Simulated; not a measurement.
# Lu7Te2Pd2, a composed functional: a self-consistent calculation at fixed positions

Program: an electronic-structure code (development build), plane waves with its own PAW datasets. The cell is a slab in vacuum. It was generated, and needn't be a real material.

## Input

Lengths are in Å, energies in eV and positions fractional. Keys for the starting density, mixing and convergence are left out.

```yaml
crystal:
  lattice:
    - [3.826602, 0.0, 0.0]
    - [0.22707, -14.841616, 0.0]
    - [0.0, 0.0, 16.189952]
  atoms:
    - { symbol: Lu, position: [0.787445, 0.212267, 0.122942] }
    - { symbol: Te, position: [0.761957, 0.727829, 0.253057] }
    - { symbol: Lu, position: [0.268633, 0.36739, 0.251899] }
    - { symbol: Lu, position: [0.241491, 0.079347, 0.247814] }
    - { symbol: Pd, position: [0.772252, 0.987805, 0.157208] }
    - { symbol: Pd, position: [0.765812, 0.456253, 0.161646] }
    - { symbol: Lu, position: [0.277757, 0.3919, 0.050054] }
    - { symbol: Lu, position: [0.292909, 0.031932, 0.046641] }
    - { symbol: Lu, position: [0.282301, 0.587831, 0.167935] }
    - { symbol: Lu, position: [0.267109, 0.850708, 0.165068] }
    - { symbol: Te, position: [0.265774, 0.709617, 0.036924] }
kpoints:
  mp_grid: { grid: [5, 2, 1], shift: [0.5, 0.5, 0.0] }
magnetization:
  spin_polarized: false
scf:
  occupations: { method: gaussian, width: 0.2477 }
  lower_state_search: "off"
hamiltonian:
  pseudopotentials: { kind: paw }
  xc:
    exchange: { pbe: { weight: 1.0, kappa: 0.971, mu: 0.151 } }
    correlation: lda
basis:
  ecutwfc: 420
```

## Result

- Free energy: -130960.0381 eV per cell, -11905.4580 eV per atom (its zero depends on the PAW datasets)
- Energy extrapolated to zero smearing: -130959.8715 eV per cell
- Valence electrons: 243
- k-points at the start of the run: 5
- Spin: not polarised

Electrons near each atom are the smooth valence density's integral over a sphere (radii in Å: Lu 1.40, Te 1.40, Pd 1.40). The spheres may overlap, only waves up to 11 Å⁻¹ are summed, and the values aren't ionic charges.

| Atom | Electrons |
|---|---|
| Lu 1 | 22.77 |
| Te 2 | 14.25 |
| Lu 3 | 22.84 |
| Lu 4 | 22.86 |
| Pd 5 | 17.56 |
| Pd 6 | 17.54 |
| Lu 7 | 22.84 |
| Lu 8 | 22.90 |
| Lu 9 | 22.92 |
| Lu 10 | 22.89 |
| Te 11 | 14.18 |

Long-wave Fourier components of the smooth valence density, as its integral over the cell times exp(-iG·r), in electrons:

| h k l | d, Å | Re | Im |
|---|---|---|---|
| 0 0 1 | 16.190 | 123 | -173 |
| 0 1 0 | 14.842 | 3.85 | -14.0 |
| 0 1 1 | 10.940 | -4.94 | -8.88 |
| 0 1 -1 | 10.940 | 11.9 | -5.67 |
| 0 0 2 | 8.095 | -46.9 | -128 |
| 0 2 0 | 7.421 | 23.0 | 8.00 |
| 0 1 2 | 7.107 | -1.70 | -6.16 |
| 0 1 -2 | 7.107 | 6.77 | -0.55 |
| 0 2 1 | 6.746 | 21.7 | -10.7 |
| 0 2 -1 | 6.746 | 10.7 | 20.3 |
| 0 2 2 | 5.470 | 3.76 | -19.8 |
| 0 2 -2 | 5.470 | -6.82 | 19.0 |
| 0 0 3 | 5.397 | -52.3 | -6.69 |
| 0 1 3 | 5.072 | -6.74 | -15.1 |

This state isn't known to be the ground state.
